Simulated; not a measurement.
# Pb2Tl4Zr2Se8, PBE: a self-consistent calculation at fixed positions

Program: an electronic-structure code (development build), plane waves with its own PAW datasets. The cell is a slab in vacuum. It was generated, and needn't be a real material.

## Input

Lengths are in Å, energies in eV and positions fractional. Keys for the starting density, mixing and convergence are left out.

```yaml
crystal:
  lattice:
    - [9.140153, 0.0, 0.0]
    - [2.020306, 6.773666, 0.0]
    - [0.0, 0.0, 24.16651143]
  atoms:
    - { symbol: Pb, position: [0.619461, 0.89067, 0.591059] }
    - { symbol: Pb, position: [0.740735, 0.365216, 0.51438102] }
    - { symbol: Tl, position: [0.119597, 0.898516, 0.59212705] }
    - { symbol: Tl, position: [0.357863, 0.767082, 0.43582391] }
    - { symbol: Tl, position: [0.239556, 0.330339, 0.51872242] }
    - { symbol: Tl, position: [0.487344, 0.259061, 0.3517264] }
    - { symbol: Zr, position: [0.864028, 0.804534, 0.44117529] }
    - { symbol: Zr, position: [0.979129, 0.256146, 0.35660583] }
    - { symbol: Se, position: [0.03008, 0.055614, 0.4623751] }
    - { symbol: Se, position: [0.718054, 0.516978, 0.39663277] }
    - { symbol: Se, position: [0.338508, 0.183127, 0.6482736] }
    - { symbol: Se, position: [0.12143, 0.531087, 0.397324] }
    - { symbol: Se, position: [0.920731, 0.664354, 0.53599904] }
    - { symbol: Se, position: [0.589954, 0.0358, 0.4702604] }
    - { symbol: Se, position: [0.448888, 0.611431, 0.5652182] }
    - { symbol: Se, position: [0.772591, 0.212034, 0.63473362] }
kpoints:
  mp_grid: { grid: [2, 3, 1], shift: [0.0, 0.0, 0.0] }
magnetization:
  spin_polarized: false
scf:
  occupations: { method: fermi_dirac }
  lower_state_search: "off"
hamiltonian:
  pseudopotentials: { kind: paw }
  xc: pbe
efield:
  axis: 3
  dipole_correction: true
basis:
  ecutwfc: 420
```

## Result

- Free energy: -121713.3971 eV per cell, -7607.0873 eV per atom (its zero depends on the PAW datasets)
- Energy extrapolated to zero smearing: -121713.1328 eV per cell
- Valence electrons: 232
- k-points at the start of the run: 4
- Spin: not polarised

Electrons near each atom are the smooth valence density's integral over a sphere (radii in Å: Pb 1.40, Tl 1.40, Zr 1.40, Se 1.40). The spheres may overlap, only waves up to 11 Å⁻¹ are summed, and the values aren't ionic charges.

| Atom | Electrons |
|---|---|
| Pb 1 | 11.83 |
| Pb 2 | 11.87 |
| Tl 3 | 11.12 |
| Tl 4 | 11.15 |
| Tl 5 | 11.14 |
| Tl 6 | 11.11 |
| Zr 7 | 9.96 |
| Zr 8 | 9.78 |
| Se 9 | 14.96 |
| Se 10 | 14.95 |
| Se 11 | 14.66 |
| Se 12 | 14.95 |
| Se 13 | 15.04 |
| Se 14 | 14.96 |
| Se 15 | 14.83 |
| Se 16 | 14.70 |

Long-wave Fourier components of the smooth valence density, as its integral over the cell times exp(-iG·r), in electrons:

| h k l | d, Å | Re | Im |
|---|---|---|---|
| 0 0 1 | 24.166 | -193 | -2.74 |
| 0 0 2 | 12.083 | 102 | 4.85 |
| 1 0 0 | 8.759 | 0.87 | 15.1 |
| 1 0 1 | 8.235 | -0.81 | -26.6 |
| 1 0 -1 | 8.235 | -5.92 | -2.14 |
| 0 0 3 | 8.056 | -11.1 | -6.36 |
| 1 0 2 | 7.092 | 5.39 | 30.3 |
| 1 0 -2 | 7.092 | 11.1 | -6.66 |
| 0 1 0 | 6.774 | -1.95 | -14.7 |
| 0 1 1 | 6.522 | 3.23 | 22.2 |
| 0 1 -1 | 6.522 | 0.59 | -18.9 |
| 1 1 0 | 6.300 | -1.58 | 4.66 |
| 1 1 1 | 6.096 | -1.28 | -1.05 |
| 1 1 -1 | 6.096 | 2.56 | -6.10 |

This state isn't known to be the ground state.
